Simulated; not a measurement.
# O6Ba2YRu, a composed functional: a self-consistent calculation at fixed positions

Program: an electronic-structure code (development build), plane waves with its own PAW datasets. The cell is a slab in vacuum. It was generated, and needn't be a real material.

## Input

Lengths are in Å, energies in eV and positions fractional. Keys for the starting density, mixing and convergence are left out.

```yaml
crystal:
  lattice:
    - [5.995138, 0.0, 0.0]
    - [2.955706, -5.009548, 0.0]
    - [0.0, 0.0, 15.385578]
  atoms:
    - { symbol: O, position: [0.873241, 0.393815, 0.119991] }
    - { symbol: O, position: [0.546559, 0.531739, 0.263991] }
    - { symbol: O, position: [0.538747, 0.998676, 0.269912] }
    - { symbol: O, position: [0.876281, 0.848236, 0.130416] }
    - { symbol: O, position: [0.40413, 0.84867, 0.123732] }
    - { symbol: O, position: [0.015387, 0.540905, 0.270365] }
    - { symbol: Ba, position: [0.356141, 0.364547, 0.120224] }
    - { symbol: Ba, position: [0.056313, 0.990075, 0.279147] }
    - { symbol: "Y", position: [0.039208, 0.040325, 0.042051] }
    - { symbol: Ru, position: [0.686477, 0.702521, 0.198612] }
kpoints:
  mp_grid: { grid: [4, 4, 1], shift: [0.5, 0.5, 0.0] }
magnetization:
  spin_polarized: false
scf:
  occupations: { method: fermi_dirac }
  lower_state_search: "off"
hamiltonian:
  pseudopotentials: { kind: paw }
  xc: { exchange: r2scan, correlation: pbesol }
basis:
  ecutwfc: 500
```

## Result

- Free energy: -25136.6621 eV per cell, -2513.6662 eV per atom (its zero depends on the PAW datasets)
- Energy extrapolated to zero smearing: -25136.4948 eV per cell
- Valence electrons: 83
- k-points at the start of the run: 8
- Spin: not polarised

Electrons near each atom are the smooth valence density's integral over a sphere (radii in Å: O 0.95, Ba 1.40, Y 1.40, Ru 1.40). The spheres may overlap, only waves up to 11 Å⁻¹ are summed, and the values aren't ionic charges.

| Atom | Electrons |
|---|---|
| O 1 | 5.72 |
| O 2 | 5.63 |
| O 3 | 5.63 |
| O 4 | 5.69 |
| O 5 | 5.76 |
| O 6 | 5.57 |
| Ba 7 | 7.34 |
| Ba 8 | 7.31 |
| Y 9 | 8.93 |
| Ru 10 | 16.09 |

Long-wave Fourier components of the smooth valence density, as its integral over the cell times exp(-iG·r), in electrons:

| h k l | d, Å | Re | Im |
|---|---|---|---|
| 0 0 1 | 15.386 | 30.9 | -64.0 |
| 0 0 2 | 7.693 | -27.9 | -32.3 |
| 1 0 0 | 5.163 | 2.80 | 9.86 |
| 0 0 3 | 5.128 | -12.1 | 5.92 |
| 1 1 0 | 5.125 | -5.47 | -12.5 |
| 0 1 0 | 5.010 | 2.57 | 14.1 |
| 1 0 1 | 4.895 | 15.3 | 4.14 |
| 1 0 -1 | 4.895 | -6.20 | -0.48 |
| 1 1 1 | 4.863 | -7.85 | 3.28 |
| 1 1 -1 | 4.863 | 10.6 | -14.9 |
| 0 1 1 | 4.763 | 18.4 | 4.10 |
| 0 1 -1 | 4.763 | -10.9 | 0.14 |
| 1 0 2 | 4.287 | 15.4 | -10.5 |
| 1 0 -2 | 4.287 | 3.20 | -11.3 |

This state isn't known to be the ground state.
